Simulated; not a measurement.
# Sr4O6Br2Mn2, PBE: a self-consistent calculation at fixed positions

Program: an electronic-structure code (development build), plane waves with its own PAW datasets. The cell is a known structure type with other elements put in, then strained and with its atoms displaced. It was generated, and needn't be a real material.

## Input

Lengths are in Å, energies in eV and positions fractional. Keys for the starting density, mixing and convergence are left out.

```yaml
crystal:
  lattice:
    - [3.776276, -0.04459, -0.104417]
    - [-0.04459, 3.966472, -0.010894]
    - [-0.400555, -0.041789, 15.000113]
  atoms:
    - { symbol: Sr, position: [0.26699, 0.220368, 0.344313] }
    - { symbol: Sr, position: [0.757434, 0.783486, 0.656393] }
    - { symbol: O, position: [0.803564, 0.243631, 0.21689] }
    - { symbol: O, position: [0.252369, 0.709665, 0.219495] }
    - { symbol: O, position: [0.290904, 0.758177, 0.763582] }
    - { symbol: O, position: [0.72401, 0.215976, 0.777908] }
    - { symbol: Br, position: [0.769935, 0.770481, 0.418038] }
    - { symbol: Br, position: [0.264738, 0.23606, 0.581468] }
    - { symbol: O, position: [0.757907, 0.757166, 0.07448] }
    - { symbol: O, position: [0.22715, 0.235166, 0.921048] }
    - { symbol: Sr, position: [0.214862, 0.264071, 0.087587] }
    - { symbol: Sr, position: [0.732236, 0.714281, 0.903189] }
    - { symbol: Mn, position: [0.765549, 0.762588, 0.214938] }
    - { symbol: Mn, position: [0.247075, 0.281278, 0.785501] }
kpoints:
  mp_grid: { grid: [5, 5, 2], shift: [0.5, 0.5, 0.5] }
magnetization:
  spin_polarized: false
scf:
  occupations: { method: fermi_dirac }
  lower_state_search: "off"
hamiltonian:
  pseudopotentials: { kind: paw }
  xc: pbe
basis:
  ecutwfc: 420
```

## Result

- Free energy: -30958.4558 eV per cell, -2211.3183 eV per atom (its zero depends on the PAW datasets)
- Energy extrapolated to zero smearing: -30958.2756 eV per cell
- Valence electrons: 120
- k-points at the start of the run: 25
- Spin: not polarised

Electrons near each atom are the smooth valence density's integral over a sphere (radii in Å: Sr 1.40, O 0.95, Br 1.40, Mn 1.40). The spheres may overlap, only waves up to 11 Å⁻¹ are summed, and the values aren't ionic charges.

| Atom | Electrons |
|---|---|
| Sr 1 | 8.14 |
| Sr 2 | 8.20 |
| O 3 | 5.66 |
| O 4 | 5.68 |
| O 5 | 5.67 |
| O 6 | 5.70 |
| Br 7 | 6.23 |
| Br 8 | 6.24 |
| O 9 | 5.57 |
| O 10 | 5.58 |
| Sr 11 | 8.07 |
| Sr 12 | 8.07 |
| Mn 13 | 15.23 |
| Mn 14 | 15.25 |

Long-wave Fourier components of the smooth valence density, as its integral over the cell times exp(-iG·r), in electrons:

| h k l | d, Å | Re | Im |
|---|---|---|---|
| 0 0 1 | 14.983 | 14.6 | 0.74 |
| 0 0 2 | 7.492 | -33.8 | -0.89 |
| 0 0 3 | 4.994 | -13.4 | -1.18 |
| 0 1 0 | 3.966 | 1.08 | -0.02 |
| 0 1 -1 | 3.840 | -18.1 | 0.37 |
| 0 1 1 | 3.828 | 11.5 | -1.80 |
| 1 0 0 | 3.771 | 2.22 | -0.09 |
| 0 0 4 | 3.746 | 6.82 | 1.09 |
| 1 0 -1 | 3.705 | -12.9 | 5.47 |
| 1 0 1 | 3.611 | 16.5 | -4.48 |
| 0 1 -2 | 3.514 | -11.8 | 0.16 |
| 0 1 2 | 3.495 | 12.2 | -1.98 |
| 1 0 -2 | 3.445 | -10.4 | 2.92 |
| 1 0 2 | 3.297 | 11.2 | -2.62 |

This state isn't known to be the ground state.
